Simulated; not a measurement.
# La2Ge4Si2Li, PBE: a self-consistent calculation at fixed positions

Program: an electronic-structure code (development build), plane waves with its own PAW datasets. The cell is strained, with displaced atoms. It was generated, and needn't be a real material.

## Input

Lengths are in Å, energies in eV and positions fractional. Keys for the starting density, mixing and convergence are left out.

```yaml
crystal:
  lattice:
    - [4.146082, 0.022036, -0.017058]
    - [2.017057, -10.668757, -0.100165]
    - [0.01798, -0.03802, -4.471594]
  atoms:
    - { symbol: La, position: [0.196316, 0.66424, 0.990775] }
    - { symbol: La, position: [0.843513, 0.332819, 0.031469] }
    - { symbol: Ge, position: [0.045803, 0.895194, 0.495325] }
    - { symbol: Ge, position: [0.964002, 0.105102, 0.508027] }
    - { symbol: Ge, position: [0.436646, 0.117885, 0.013795] }
    - { symbol: Ge, position: [0.568406, 0.88914, 0.968635] }
    - { symbol: Si, position: [0.271217, 0.424601, 0.48719] }
    - { symbol: Si, position: [0.715287, 0.569719, 0.487085] }
    - { symbol: Li, position: [0.963265, 0.005007, 0.003079] }
kpoints:
  mp_grid: { grid: [5, 2, 4], shift: [0.0, 0.0, 0.0] }
magnetization:
  spin_polarized: false
scf:
  occupations: { method: fermi_dirac }
  lower_state_search: "off"
hamiltonian:
  pseudopotentials: { kind: paw }
  xc: pbe
basis:
  ecutwfc: 420
```

## Result

- Free energy: -31159.0574 eV per cell, -3462.1175 eV per atom (its zero depends on the PAW datasets)
- Energy extrapolated to zero smearing: -31158.9978 eV per cell
- Valence electrons: 89
- k-points at the start of the run: 22
- Spin: not polarised

Electrons near each atom are the smooth valence density's integral over a sphere (radii in Å: La 1.40, Ge 1.40, Si 1.40, Li 1.40). The spheres may overlap, only waves up to 11 Å⁻¹ are summed, and the values aren't ionic charges.

| Atom | Electrons |
|---|---|
| La 1 | 8.21 |
| La 2 | 8.26 |
| Ge 3 | 12.97 |
| Ge 4 | 12.99 |
| Ge 5 | 12.95 |
| Ge 6 | 12.93 |
| Si 7 | 3.18 |
| Si 8 | 3.18 |
| Li 9 | 3.68 |

Long-wave Fourier components of the smooth valence density, as its integral over the cell times exp(-iG·r), in electrons:

| h k l | d, Å | Re | Im |
|---|---|---|---|
| 0 1 0 | 10.678 | 27.9 | -0.77 |
| 0 2 0 | 5.339 | 7.55 | -0.33 |
| 0 0 1 | 4.471 | 10.7 | 0.14 |
| 0 1 1 | 4.149 | -4.16 | 1.39 |
| 0 1 -1 | 4.099 | 1.66 | -2.30 |
| 1 0 0 | 4.078 | 7.95 | -0.51 |
| 1 1 0 | 4.062 | 6.83 | -0.25 |
| 1 -1 0 | 3.599 | -2.29 | 1.59 |
| 1 2 0 | 3.566 | -6.53 | 1.98 |
| 0 3 0 | 3.559 | -8.39 | 0.86 |
| 0 2 1 | 3.457 | -8.01 | -0.14 |
| 0 2 -1 | 3.399 | -5.83 | -1.12 |
| 1 1 1 | 3.023 | -29.1 | 0.24 |
| 1 0 1 | 3.020 | -30.9 | -0.35 |

This state isn't known to be the ground state.
